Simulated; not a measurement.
# Nd2F2O2, B3LYP: a self-consistent calculation at fixed positions

Program: an electronic-structure code (development build), plane waves with its own PAW datasets. The cell is a known structure type with other elements put in, at an estimated volume. It was generated, and needn't be a real material.

## Input

Lengths are in Å, energies in eV and positions fractional. Keys for the starting density, mixing and convergence are left out.

```yaml
crystal:
  lattice:
    - [1.97115, 3.414132, 0.0]
    - [-1.97115, 3.414132, 0.0]
    - [0.0, -2.276088, 6.555911]
  atoms:
    - { symbol: Nd, position: [0.24216, 0.24216, 0.72648], spin: 3.0 }
    - { symbol: Nd, position: [0.75784, 0.75784, 0.27352], spin: -3.0 }
    - { symbol: F, position: [0.36998, 0.36998, 0.10994] }
    - { symbol: F, position: [0.63002, 0.63002, 0.89006] }
    - { symbol: O, position: [0.12227, 0.12227, 0.36681] }
    - { symbol: O, position: [0.87773, 0.87773, 0.63319] }
kpoints:
  mp_grid: { grid: [3, 3, 2], shift: [0, 0, 0] }
magnetization:
  spin_polarized: true
scf:
  occupations: { method: cold, width: 0.1511 }
hamiltonian:
  pseudopotentials: { kind: paw }
  xc: b3lyp
basis:
  ecutwfc: 420
```

## Result

The hybrid ran on the mesh above. Its free energy and density were then corrected to a 5×5×3 mesh, by adding the change that a BLYP run showed between the two meshes.

- Free energy: -17465.1006 eV per cell, -2910.8501 eV per atom (its zero depends on the PAW datasets)
- Valence electrons: 54
- Spin: collinear
- Total spin moment of the cell: about 0.0 μB

Electrons near each atom are the smooth valence density's integral over a sphere (radii in Å: Nd 1.40, F 0.96, O 0.95). The spheres may overlap, only waves up to 11 Å⁻¹ are summed, and the values aren't ionic charges. The spin moments are the program's own, from other spheres that don't overlap.

| Atom | Electrons | Spin moment, μB |
|---|---|---|
| Nd 1 | 11.47 | 2.90 |
| Nd 2 | 11.47 | -2.90 |
| F 3 | 6.77 | 0.00 |
| F 4 | 6.77 | 0.00 |
| O 5 | 5.76 | 0.01 |
| O 6 | 5.76 | -0.01 |

Long-wave Fourier components of the smooth valence density, as its integral over the cell times exp(-iG·r), in electrons:

| h k l | d, Å | Re | Im |
|---|---|---|---|
| 0 0 1 | 6.556 | -0.82 | 0.00 |
| 0 1 0 | 3.364 | -0.10 | 0.00 |
| 1 1 -1 | 3.364 | -0.10 | 0.00 |
| 1 0 0 | 3.364 | -0.10 | 0.00 |
| 0 0 2 | 3.278 | -12.8 | 0.00 |
| 0 1 -1 | 3.225 | -14.6 | 0.00 |
| 1 1 0 | 3.225 | -14.6 | 0.00 |
| 1 0 -1 | 3.225 | -14.6 | 0.00 |
| 0 1 1 | 2.804 | -7.68 | 0.00 |
| 1 0 1 | 2.804 | -7.68 | 0.00 |
| 1 1 -2 | 2.804 | -7.68 | 0.00 |
| 0 1 -2 | 2.578 | 2.22 | 0.00 |
| 1 0 -2 | 2.578 | 2.22 | 0.00 |
| 1 1 1 | 2.578 | 2.22 | 0.00 |

This state isn't known to be the ground state. A hybrid can settle in a wrong state on a partly filled d or f shell, so these values are doubtful.
